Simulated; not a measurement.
# S4MnGa2, r2SCAN: a self-consistent calculation at fixed positions

Program: an electronic-structure code (development build), plane waves with its own PAW datasets. The cell is a known structure type with other elements put in, at an estimated volume. It was generated, and needn't be a real material.

## Input

Lengths are in Å, energies in eV and positions fractional. Keys for the starting density, mixing and convergence are left out.

```yaml
crystal:
  lattice:
    - [0.0, 5.368609, 0.0]
    - [5.368609, 0.0, 0.0]
    - [2.684304, 2.684304, -5.088639]
  atoms:
    - { symbol: S, position: [0.382, 0.361, 0.766] }
    - { symbol: S, position: [0.639, 0.148, 0.234] }
    - { symbol: S, position: [0.852, 0.873, 0.766] }
    - { symbol: S, position: [0.127, 0.618, 0.234] }
    - { symbol: Mn, position: [0.25, 0.75, 0.5] }
    - { symbol: Ga, position: [0.75, 0.25, 0.5] }
    - { symbol: Ga, position: [0.0, 0.0, 0.0] }
kpoints:
  mp_grid: { grid: [4, 4, 4], shift: [0.0, 0.0, 0.0] }
magnetization:
  spin_polarized: false
scf:
  occupations: { method: fermi_dirac }
  lower_state_search: "off"
hamiltonian:
  pseudopotentials: { kind: paw }
  xc: r2scan
basis:
  ecutwfc: 500
```

## Result

- Free energy: -15110.6141 eV per cell, -2158.6592 eV per atom (its zero depends on the PAW datasets)
- Energy extrapolated to zero smearing: -15110.5145 eV per cell
- Valence electrons: 65
- k-points at the start of the run: 14
- Spin: not polarised

Electrons near each atom are the smooth valence density's integral over a sphere (radii in Å: S 1.32, Mn 1.40, Ga 1.40). The spheres may overlap, only waves up to 11 Å⁻¹ are summed, and the values aren't ionic charges.

| Atom | Electrons |
|---|---|
| S 1 | 5.42 |
| S 2 | 5.42 |
| S 3 | 5.42 |
| S 4 | 5.42 |
| Mn 5 | 14.28 |
| Ga 6 | 12.41 |
| Ga 7 | 12.41 |

Long-wave Fourier components of the smooth valence density, as its integral over the cell times exp(-iG·r), in electrons:

| h k l | d, Å | Re | Im |
|---|---|---|---|
| 0 0 1 | 5.089 | -11.1 | 0.00 |
| 0 1 0 | 4.748 | 10.4 | 1.03 |
| 0 1 1 | 4.748 | 10.4 | -1.03 |
| 1 0 0 | 4.748 | 10.4 | -1.03 |
| 1 0 1 | 4.748 | 10.4 | 1.03 |
| 1 1 1 | 3.796 | -11.6 | 0.00 |
| 1 -1 0 | 3.796 | -11.6 | 0.00 |
| 1 1 0 | 3.043 | 28.6 | 10.8 |
| 1 1 2 | 3.043 | 28.6 | -10.8 |
| 1 -1 1 | 3.043 | 28.6 | 10.8 |
| 1 -1 -1 | 3.043 | 28.6 | -10.8 |
| 0 1 2 | 2.868 | 8.83 | 1.81 |
| 0 1 -1 | 2.868 | 8.83 | -1.81 |
| 1 0 2 | 2.868 | 8.83 | -1.81 |

This state isn't known to be the ground state.
